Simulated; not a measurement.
# C4Zr4Ge4, a composed functional: a self-consistent calculation at fixed positions

Program: an electronic-structure code (development build), plane waves with its own PAW datasets. The cell is a known structure type with other elements put in, then strained and with its atoms displaced. It was generated, and needn't be a real material.

## Input

Lengths are in Å, energies in eV and positions fractional. Keys for the starting density, mixing and convergence are left out.

```yaml
crystal:
  lattice:
    - [6.240842, -0.089845, 0.161448]
    - [-0.053642, 3.843517, 0.03236]
    - [0.185859, 0.062395, 7.075312]
  atoms:
    - { symbol: C, position: [0.105057, 0.203755, 0.087236] }
    - { symbol: C, position: [0.385357, 0.739394, 0.566826] }
    - { symbol: C, position: [0.617154, 0.251342, 0.418419] }
    - { symbol: C, position: [0.812798, 0.858501, 0.942655] }
    - { symbol: Zr, position: [0.055442, 0.216025, 0.671474] }
    - { symbol: Zr, position: [0.435093, 0.777615, 0.207904] }
    - { symbol: Zr, position: [0.527202, 0.210367, 0.759766] }
    - { symbol: Zr, position: [0.925057, 0.723723, 0.30673] }
    - { symbol: Ge, position: [0.24804, 0.235314, 0.395058] }
    - { symbol: Ge, position: [0.250278, 0.726797, 0.886483] }
    - { symbol: Ge, position: [0.746443, 0.221174, 0.110916] }
    - { symbol: Ge, position: [0.714451, 0.783603, 0.621788] }
kpoints:
  mp_grid: { grid: [3, 5, 3], shift: [0.0, 0.0, 0.0] }
magnetization:
  spin_polarized: false
scf:
  occupations: { method: fermi_dirac }
  lower_state_search: "off"
hamiltonian:
  pseudopotentials: { kind: paw }
  xc: { exchange: { pbe: 0.89, rpw86: 0.11 }, correlation: pbe }
basis:
  ecutwfc: 420
```

## Result

- Free energy: -34938.6767 eV per cell, -2911.5564 eV per atom (its zero depends on the PAW datasets)
- Energy extrapolated to zero smearing: -34938.5738 eV per cell
- Valence electrons: 120
- k-points at the start of the run: 23
- Spin: not polarised

Electrons near each atom are the smooth valence density's integral over a sphere (radii in Å: C 1.06, Zr 1.40, Ge 1.40). The spheres may overlap, only waves up to 11 Å⁻¹ are summed, and the values aren't ionic charges.

| Atom | Electrons |
|---|---|
| C 1 | 3.41 |
| C 2 | 3.57 |
| C 3 | 3.52 |
| C 4 | 3.54 |
| Zr 5 | 10.34 |
| Zr 6 | 10.32 |
| Zr 7 | 10.54 |
| Zr 8 | 10.25 |
| Ge 9 | 13.63 |
| Ge 10 | 13.15 |
| Ge 11 | 13.60 |
| Ge 12 | 13.68 |

Long-wave Fourier components of the smooth valence density, as its integral over the cell times exp(-iG·r), in electrons:

| h k l | d, Å | Re | Im |
|---|---|---|---|
| 0 0 1 | 7.067 | -5.06 | 0.07 |
| 1 0 0 | 6.232 | -4.79 | -0.35 |
| 1 0 1 | 4.801 | 1.32 | -1.87 |
| 1 0 -1 | 4.557 | -1.47 | 4.81 |
| 0 1 0 | 3.842 | 9.70 | -0.49 |
| 0 0 2 | 3.534 | -9.35 | -4.52 |
| 0 1 1 | 3.402 | -5.26 | 4.48 |
| 0 1 -1 | 3.350 | 6.22 | 0.87 |
| 1 -1 0 | 3.314 | -0.26 | 7.66 |
| 1 1 0 | 3.229 | -2.72 | 1.23 |
| 1 0 2 | 3.146 | 31.6 | 1.31 |
| 2 0 0 | 3.116 | -20.7 | -2.12 |
| 1 -1 1 | 3.014 | -29.3 | 3.92 |
| 1 0 -2 | 3.007 | -25.2 | -3.02 |

This state isn't known to be the ground state.
